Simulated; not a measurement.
# Se2Mn, a composed functional: a self-consistent calculation at fixed positions

Program: an electronic-structure code (development build), plane waves with its own PAW datasets. The cell is a known structure type with other elements put in, at an estimated volume. It was generated, and needn't be a real material.

## Input

Lengths are in Å, energies in eV and positions fractional. Keys for the starting density, mixing and convergence are left out.

```yaml
crystal:
  lattice:
    - [3.24628, 0.0, 0.0]
    - [-1.62314, 2.811365, 0.0]
    - [-1.62314, 0.937122, 6.374226]
  atoms:
    - { symbol: Se, position: [0.7497, 0.2503, 0.249], spin: 0.0 }
    - { symbol: Mn, position: [0.3333, 0.6667, 0.0], spin: 4.5 }
    - { symbol: Se, position: [0.5833, 0.4167, 0.75], spin: 0.0 }
kpoints:
  mp_grid: { grid: [4, 4, 2], shift: [0, 0, 0] }
magnetization:
  spin_polarized: true
scf:
  occupations: { method: fermi_dirac }
hamiltonian:
  pseudopotentials: { kind: paw }
  xc: { preset: r2scan0, exx: 0.119 }
basis:
  ecutwfc: 500
```

## Result

The hybrid ran on the mesh above. Its free energy and density were then corrected to a 6×6×3 mesh, by adding the change that an r2SCAN run showed between the two meshes.

- Free energy: -14859.9482 eV per cell, -4953.3161 eV per atom (its zero depends on the PAW datasets)
- Valence electrons: 47
- k-points at the start of the run: 14
- Spin: collinear
- Total spin moment of the cell: about 3.0 μB

Electrons near each atom are the smooth valence density's integral over a sphere (radii in Å: Se 1.40, Mn 1.40). The spheres may overlap, only waves up to 11 Å⁻¹ are summed, and the values aren't ionic charges. The spin moments are the program's own, from other spheres that don't overlap.

| Atom | Electrons | Spin moment, μB |
|---|---|---|
| Se 1 | 15.11 | -0.29 |
| Mn 2 | 14.62 | 3.56 |
| Se 3 | 15.11 | -0.29 |

Long-wave Fourier components of the smooth valence density, as its integral over the cell times exp(-iG·r), in electrons:

| h k l | d, Å | Re | Im |
|---|---|---|---|
| 0 0 1 | 6.374 | 13.6 | 0.00 |
| 0 0 2 | 3.187 | -11.9 | -0.14 |
| 0 1 0 | 2.781 | -13.9 | -6.97 |
| 1 0 0 | 2.781 | -13.9 | 6.97 |
| 1 -1 -1 | 2.781 | -13.9 | -6.96 |
| 0 1 1 | 2.697 | -9.92 | -0.44 |
| 1 0 -1 | 2.697 | -9.92 | 0.44 |
| 1 -1 0 | 2.697 | -9.92 | -0.43 |
| 0 1 -1 | 2.423 | 0.15 | 15.7 |
| 1 0 1 | 2.423 | 0.15 | -15.7 |
| 1 -1 -2 | 2.423 | 0.13 | 15.7 |
| 0 1 2 | 2.265 | 3.25 | 20.4 |
| 1 0 -2 | 2.265 | 3.25 | -20.4 |
| 1 -1 1 | 2.265 | 3.24 | 20.4 |

This state isn't known to be the ground state.
